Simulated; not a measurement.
# SrHGeGa, PBE: a self-consistent calculation at fixed positions

Program: an electronic-structure code (development build), plane waves with its own PAW datasets. The cell matches entry 4124013 of the Crystallography Open Database, at 1.041 times its volume per atom.

## Input

Lengths are in Å, energies in eV and positions fractional. Keys for the starting density, mixing and convergence are left out.

```yaml
crystal:
  lattice:
    - [4.27893, 0.0, 0.0]
    - [-2.139465, 3.705666, 0.0]
    - [0.0, 0.0, 5.035985]
  atoms:
    - { symbol: Sr, position: [0.0, 0.0, 0.0] }
    - { symbol: H, position: [0.6667, 0.3333, 0.9056] }
    - { symbol: Ge, position: [0.3333, 0.6667, 0.4402] }
    - { symbol: Ga, position: [0.6667, 0.3333, 0.5585] }
kpoints:
  mp_grid: { grid: [5, 5, 4], shift: [0.0, 0.0, 0.0] }
magnetization:
  spin_polarized: false
scf:
  occupations: { method: gaussian, width: 0.0965 }
  lower_state_search: "off"
hamiltonian:
  pseudopotentials: { kind: paw }
  xc: pbe
basis:
  ecutwfc: 420
```

## Result

- Free energy: -11639.9788 eV per cell, -2909.9947 eV per atom (its zero depends on the PAW datasets)
- Energy extrapolated to zero smearing: -11639.9787 eV per cell
- Valence electrons: 38
- k-points at the start of the run: 33
- Spin: not polarised

Electrons near each atom are the smooth valence density's integral over a sphere (radii in Å: Sr 1.40, H 0.66, Ge 1.40, Ga 1.40). The spheres may overlap, only waves up to 11 Å⁻¹ are summed, and the values aren't ionic charges.

| Atom | Electrons |
|---|---|
| Sr 1 | 8.06 |
| H 2 | 0.67 |
| Ge 3 | 13.07 |
| Ga 4 | 12.23 |

Long-wave Fourier components of the smooth valence density, as its integral over the cell times exp(-iG·r), in electrons:

| h k l | d, Å | Re | Im |
|---|---|---|---|
| 0 0 1 | 5.036 | -13.7 | 0.07 |
| 0 1 0 | 3.706 | -5.18 | 0.00 |
| 1 0 0 | 3.706 | -5.18 | 0.00 |
| 1 -1 0 | 3.706 | -5.19 | 0.00 |
| 0 1 1 | 2.985 | 19.3 | -1.02 |
| 0 1 -1 | 2.985 | 6.73 | -0.94 |
| 1 0 1 | 2.985 | 6.73 | 0.94 |
| 1 0 -1 | 2.985 | 19.3 | 1.02 |
| 1 -1 1 | 2.985 | 19.3 | -1.02 |
| 1 -1 -1 | 2.985 | 6.74 | -0.94 |
| 0 0 2 | 2.518 | 16.2 | 0.96 |
| 1 1 0 | 2.139 | 18.1 | 0.00 |
| 1 -2 0 | 2.139 | 18.1 | 0.00 |
| 2 -1 0 | 2.139 | 18.1 | 0.00 |

This state isn't known to be the ground state.
